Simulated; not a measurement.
# Pb4S4H2Rh2, r2SCAN: a self-consistent calculation at fixed positions

Program: an electronic-structure code (development build), plane waves with its own PAW datasets. The cell is a known structure type with other elements put in, at an estimated volume. It was generated, and needn't be a real material.

## Input

Lengths are in Å, energies in eV and positions fractional. Keys for the starting density, mixing and convergence are left out.

```yaml
crystal:
  lattice:
    - [0.0, 4.019987, 0.0]
    - [6.725813, -2.009993, 0.0]
    - [3.314402, 0.0, -8.799175]
  atoms:
    - { symbol: Pb, position: [0.65087, 0.30174, 0.46014] }
    - { symbol: Pb, position: [0.34913, 0.69826, 0.53986] }
    - { symbol: Pb, position: [0.66367, 0.32734, 0.85829] }
    - { symbol: Pb, position: [0.33633, 0.67266, 0.14171] }
    - { symbol: S, position: [0.7482, 0.4964, 0.612] }
    - { symbol: S, position: [0.2518, 0.5036, 0.388] }
    - { symbol: S, position: [0.7387, 0.4774, 0.172] }
    - { symbol: S, position: [0.2613, 0.5226, 0.828] }
    - { symbol: H, position: [0.6907, 0.3814, 0.1164] }
    - { symbol: H, position: [0.3093, 0.6186, 0.8836] }
    - { symbol: Rh, position: [0.49248, 0.98496, 0.7671] }
    - { symbol: Rh, position: [0.50752, 0.01504, 0.2329] }
kpoints:
  mp_grid: { grid: [5, 3, 2], shift: [0.0, 0.0, 0.5] }
magnetization:
  spin_polarized: false
scf:
  occupations: { method: cold, width: 0.0115 }
  lower_state_search: "off"
hamiltonian:
  pseudopotentials: { kind: paw }
  xc: r2scan
basis:
  ecutwfc: 500
```

## Result

- Free energy: -64143.6095 eV per cell, -5345.3008 eV per atom (its zero depends on the PAW datasets)
- Energy extrapolated to zero smearing: -64143.6093 eV per cell
- Valence electrons: 116
- k-points at the start of the run: 15
- Spin: not polarised

Electrons near each atom are the smooth valence density's integral over a sphere (radii in Å: Pb 1.40, S 1.32, H 0.66, Rh 1.40). The spheres may overlap, only waves up to 11 Å⁻¹ are summed, and the values aren't ionic charges.

| Atom | Electrons |
|---|---|
| Pb 1 | 12.51 |
| Pb 2 | 12.51 |
| Pb 3 | 12.56 |
| Pb 4 | 12.56 |
| S 5 | 6.20 |
| S 6 | 6.20 |
| S 7 | 6.30 |
| S 8 | 6.30 |
| H 9 | 1.28 |
| H 10 | 1.28 |
| Rh 11 | 15.98 |
| Rh 12 | 15.98 |

Long-wave Fourier components of the smooth valence density, as its integral over the cell times exp(-iG·r), in electrons:

| h k l | d, Å | Re | Im |
|---|---|---|---|
| 0 0 1 | 8.799 | -7.06 | 0.00 |
| 0 1 0 | 6.294 | -9.00 | 0.00 |
| 0 1 1 | 6.271 | 11.6 | 0.00 |
| 0 1 -1 | 4.433 | -0.24 | 0.00 |
| 0 1 2 | 4.409 | -3.18 | 0.00 |
| 0 0 2 | 4.400 | -16.1 | 0.00 |
| 1 0 0 | 3.829 | -47.0 | 0.00 |
| 1 -1 0 | 3.829 | -46.9 | 0.00 |
| 1 0 1 | 3.658 | -3.66 | 0.00 |
| 1 -1 -1 | 3.658 | -3.66 | 0.00 |
| 1 0 -1 | 3.381 | 5.48 | 0.00 |
| 1 -1 1 | 3.381 | 5.48 | 0.00 |
| 0 2 1 | 3.363 | -2.50 | 0.00 |
| 0 2 0 | 3.147 | 12.2 | 0.00 |

This state isn't known to be the ground state.
